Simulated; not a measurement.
# Si2S4Hg, a composed functional: a self-consistent calculation at fixed positions

Program: an electronic-structure code (development build), plane waves with its own PAW datasets. The cell is a known structure type with other elements put in, then strained and with its atoms displaced. It was generated, and needn't be a real material.

## Input

Lengths are in Å, energies in eV and positions fractional. Keys for the starting density, mixing and convergence are left out.

```yaml
crystal:
  lattice:
    - [0.073032, 5.222918, 0.041987]
    - [5.235702, 0.073032, 0.039608]
    - [2.617012, 2.608376, -4.90438]
  atoms:
    - { symbol: Si, position: [0.728866, 0.276032, 0.496454] }
    - { symbol: S, position: [0.384004, 0.377315, 0.728735] }
    - { symbol: S, position: [0.679125, 0.081451, 0.254502] }
    - { symbol: S, position: [0.849275, 0.843925, 0.719681] }
    - { symbol: S, position: [0.104067, 0.655022, 0.240221] }
    - { symbol: Si, position: [0.503437, 0.511027, 0.952092] }
    - { symbol: Hg, position: [0.942918, 0.983195, 0.010607] }
kpoints:
  mp_grid: { grid: [4, 4, 4], shift: [0.0, 0.5, 0.5] }
magnetization:
  spin_polarized: false
scf:
  occupations: { method: gaussian, width: 0.0158 }
  lower_state_search: "off"
hamiltonian:
  pseudopotentials: { kind: paw }
  xc: { exchange: b88, correlation: pbe }
basis:
  ecutwfc: 420
```

## Result

- Free energy: -18747.1163 eV per cell, -2678.1595 eV per atom (its zero depends on the PAW datasets)
- Energy extrapolated to zero smearing: -18747.1160 eV per cell
- Valence electrons: 52
- k-points at the start of the run: 32
- Spin: not polarised

Electrons near each atom are the smooth valence density's integral over a sphere (radii in Å: Si 1.40, S 1.32, Hg 1.40). The spheres may overlap, only waves up to 11 Å⁻¹ are summed, and the values aren't ionic charges.

| Atom | Electrons |
|---|---|
| Si 1 | 3.89 |
| S 2 | 5.74 |
| S 3 | 6.79 |
| S 4 | 5.60 |
| S 5 | 5.69 |
| Si 6 | 3.75 |
| Hg 7 | 19.76 |

Long-wave Fourier components of the smooth valence density, as its integral over the cell times exp(-iG·r), in electrons:

| h k l | d, Å | Re | Im |
|---|---|---|---|
| 0 0 1 | 4.944 | 15.0 | -0.66 |
| 0 1 0 | 4.654 | 14.0 | 1.63 |
| 1 0 0 | 4.647 | 13.3 | 9.83 |
| 0 1 1 | 4.598 | 14.7 | 0.20 |
| 1 0 1 | 4.587 | 14.3 | -0.87 |
| 1 1 1 | 3.749 | 13.9 | 3.59 |
| 1 -1 0 | 3.646 | 14.6 | 3.81 |
| 1 1 0 | 3.019 | 12.8 | 16.0 |
| 1 1 2 | 2.956 | 15.5 | -5.14 |
| 1 -1 -1 | 2.935 | 11.7 | -5.75 |
| 1 -1 1 | 2.933 | 13.8 | 12.2 |
| 0 1 -1 | 2.808 | 10.3 | 4.15 |
| 1 0 -1 | 2.807 | 9.82 | 5.36 |
| 0 1 2 | 2.771 | 11.0 | -2.03 |

This state isn't known to be the ground state.
